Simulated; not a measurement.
# S8Al4Li4, PBE: a self-consistent calculation at fixed positions

Program: an electronic-structure code (development build), plane waves with its own PAW datasets. The cell is a known structure type with other elements put in, then strained and with its atoms displaced. It was generated, and needn't be a real material.

## Input

Lengths are in Å, energies in eV and positions fractional. Keys for the starting density, mixing and convergence are left out.

```yaml
crystal:
  lattice:
    - [6.329382, -0.025823, -0.059231]
    - [-0.031285, 7.602181, -0.000751]
    - [-0.056634, -0.000592, 6.037561]
  atoms:
    - { symbol: S, position: [0.045404, 0.113909, 0.640375] }
    - { symbol: S, position: [0.902231, 0.87196, 0.131319] }
    - { symbol: S, position: [0.442804, 0.633846, 0.15945] }
    - { symbol: S, position: [0.558704, 0.396786, 0.664795] }
    - { symbol: S, position: [0.37778, 0.149249, 0.138931] }
    - { symbol: S, position: [0.568657, 0.879668, 0.588258] }
    - { symbol: S, position: [0.119757, 0.634504, 0.639478] }
    - { symbol: S, position: [0.933102, 0.359296, 0.111031] }
    - { symbol: Al, position: [0.068668, 0.110041, 0.986772] }
    - { symbol: Al, position: [0.942898, 0.883173, 0.533835] }
    - { symbol: Al, position: [0.391922, 0.634084, 0.491763] }
    - { symbol: Al, position: [0.602542, 0.34104, 0.025868] }
    - { symbol: Li, position: [0.103754, 0.629873, 0.975176] }
    - { symbol: Li, position: [0.916193, 0.373326, 0.502067] }
    - { symbol: Li, position: [0.390565, 0.126502, 0.483373] }
    - { symbol: Li, position: [0.564523, 0.879529, 0.031986] }
kpoints:
  mp_grid: { grid: [3, 3, 3], shift: [0.0, 0.0, 0.5] }
magnetization:
  spin_polarized: false
scf:
  occupations: { method: fermi_dirac }
  lower_state_search: "off"
hamiltonian:
  pseudopotentials: { kind: paw }
  xc: pbe
basis:
  ecutwfc: 420
```

## Result

- Free energy: -10201.7423 eV per cell, -637.6089 eV per atom (its zero depends on the PAW datasets)
- Energy extrapolated to zero smearing: -10201.7423 eV per cell
- Valence electrons: 72
- k-points at the start of the run: 14
- Spin: not polarised

Electrons near each atom are the smooth valence density's integral over a sphere (radii in Å: S 1.32, Al 1.40, Li 1.40). The spheres may overlap, only waves up to 11 Å⁻¹ are summed, and the values aren't ionic charges.

| Atom | Electrons |
|---|---|
| S 1 | 5.75 |
| S 2 | 5.45 |
| S 3 | 5.57 |
| S 4 | 5.48 |
| S 5 | 5.65 |
| S 6 | 5.47 |
| S 7 | 5.71 |
| S 8 | 5.57 |
| Al 9 | 2.83 |
| Al 10 | 2.63 |
| Al 11 | 3.19 |
| Al 12 | 2.55 |
| Li 13 | 3.28 |
| Li 14 | 2.94 |
| Li 15 | 3.29 |
| Li 16 | 3.17 |

Long-wave Fourier components of the smooth valence density, as the integral over the cell of the density times exp(-iG·r), in electrons:

| h k l | d, Å | Re | Im |
|---|---|---|---|
| 0 1 0 | 7.602 | 0.80 | 0.25 |
| 1 0 0 | 6.328 | -0.17 | -2.29 |
| 0 0 1 | 6.037 | -0.10 | -0.48 |
| 1 -1 0 | 4.883 | 0.02 | 2.73 |
| 1 1 0 | 4.844 | 0.52 | -0.94 |
| 0 1 -1 | 4.728 | -1.11 | 1.27 |
| 0 1 1 | 4.727 | -0.56 | -1.32 |
| 1 0 -1 | 4.410 | 1.05 | -1.17 |
| 1 0 1 | 4.328 | 2.02 | 3.04 |
| 1 -1 -1 | 3.823 | -0.19 | 1.22 |
| 1 1 -1 | 3.805 | 0.97 | -2.32 |
| 0 2 0 | 3.801 | -1.40 | -0.16 |
| 1 -1 1 | 3.771 | 1.62 | -1.22 |
| 1 1 1 | 3.752 | -2.43 | 4.83 |

This state isn't known to be the ground state.
